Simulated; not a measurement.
# Se8Ag4Er4, r2SCAN: a self-consistent calculation at fixed positions

Program: an electronic-structure code (development build), plane waves with its own PAW datasets. The cell is strained, with displaced atoms. It was generated, and needn't be a real material.

## Input

Lengths are in Å, energies in eV and positions fractional. Keys for the starting density, mixing and convergence are left out.

```yaml
crystal:
  lattice:
    - [6.708733, -0.092102, -0.04308]
    - [-0.184605, 13.658937, 0.131719]
    - [-0.026173, 0.039926, 4.158773]
  atoms:
    - { symbol: Se, position: [0.076592, 0.226744, 0.759082] }
    - { symbol: Se, position: [0.417392, 0.77855, 0.27936] }
    - { symbol: Se, position: [0.578599, 0.269337, 0.265339] }
    - { symbol: Se, position: [0.909196, 0.72208, 0.794876] }
    - { symbol: Ag, position: [0.311623, 0.38034, 0.977124] }
    - { symbol: Ag, position: [0.178852, 0.607854, 0.520203] }
    - { symbol: Ag, position: [0.784926, 0.106889, 0.006088] }
    - { symbol: Ag, position: [0.714921, 0.879603, 0.4907] }
    - { symbol: Se, position: [0.48383, 0.021915, 0.779785] }
    - { symbol: Se, position: [0.043786, 0.968958, 0.273057] }
    - { symbol: Se, position: [0.985748, 0.478142, 0.231752] }
    - { symbol: Se, position: [0.504169, 0.534257, 0.748265] }
    - { symbol: Er, position: [0.276589, 0.124182, 0.253183] }
    - { symbol: Er, position: [0.223543, 0.8819, 0.734932] }
    - { symbol: Er, position: [0.810533, 0.365533, 0.778323] }
    - { symbol: Er, position: [0.726025, 0.612037, 0.240025] }
kpoints:
  mp_grid: { grid: [3, 2, 4], shift: [0.5, 0.0, 0.0] }
magnetization:
  spin_polarized: false
scf:
  occupations: { method: gaussian, width: 0.0164 }
  lower_state_search: standard
hamiltonian:
  pseudopotentials: { kind: paw }
  xc: r2scan
basis:
  ecutwfc: 500
```

## Result

- Free energy: -122645.2782 eV per cell, -7665.3299 eV per atom (its zero depends on the PAW datasets)
- Energy extrapolated to zero smearing: -122645.2688 eV per cell
- Valence electrons: 292
- k-points at the start of the run: 14
- Spin: not polarised

Electrons near each atom are the smooth valence density's integral over a sphere (radii in Å: Se 1.40, Ag 1.40, Er 1.40). The spheres may overlap, only waves up to 11 Å⁻¹ are summed, and the values aren't ionic charges.

| Atom | Electrons |
|---|---|
| Se 1 | 15.18 |
| Se 2 | 15.09 |
| Se 3 | 15.13 |
| Se 4 | 15.11 |
| Ag 5 | 18.00 |
| Ag 6 | 18.05 |
| Ag 7 | 17.99 |
| Ag 8 | 18.00 |
| Se 9 | 15.26 |
| Se 10 | 15.32 |
| Se 11 | 15.30 |
| Se 12 | 15.21 |
| Er 13 | 20.00 |
| Er 14 | 20.10 |
| Er 15 | 19.97 |
| Er 16 | 20.06 |

Long-wave Fourier components of the smooth valence density, as the integral over the cell of the density times exp(-iG·r), in electrons:

| h k l | d, Å | Re | Im |
|---|---|---|---|
| 0 1 0 | 13.653 | 0.98 | -0.69 |
| 0 2 0 | 6.827 | 11.9 | -0.32 |
| 1 0 0 | 6.707 | 4.39 | -1.93 |
| 1 -1 0 | 6.085 | -3.57 | -17.6 |
| 1 1 0 | 5.956 | -6.44 | -16.5 |
| 1 -2 0 | 4.850 | -2.85 | -3.82 |
| 1 2 0 | 4.721 | 4.42 | -5.31 |
| 0 3 0 | 4.551 | 0.06 | 12.5 |
| 0 0 1 | 4.158 | 4.76 | 2.04 |
| 0 1 1 | 3.999 | -3.62 | -43.1 |
| 0 1 -1 | 3.957 | -4.78 | -37.4 |
| 1 -3 0 | 3.814 | 2.46 | 16.2 |
| 1 3 0 | 3.719 | 4.51 | 20.4 |
| 0 2 1 | 3.581 | -31.5 | -5.67 |

This state isn't known to be the ground state. Spin polarisation was switched off, and a magnetic state may lie much lower.
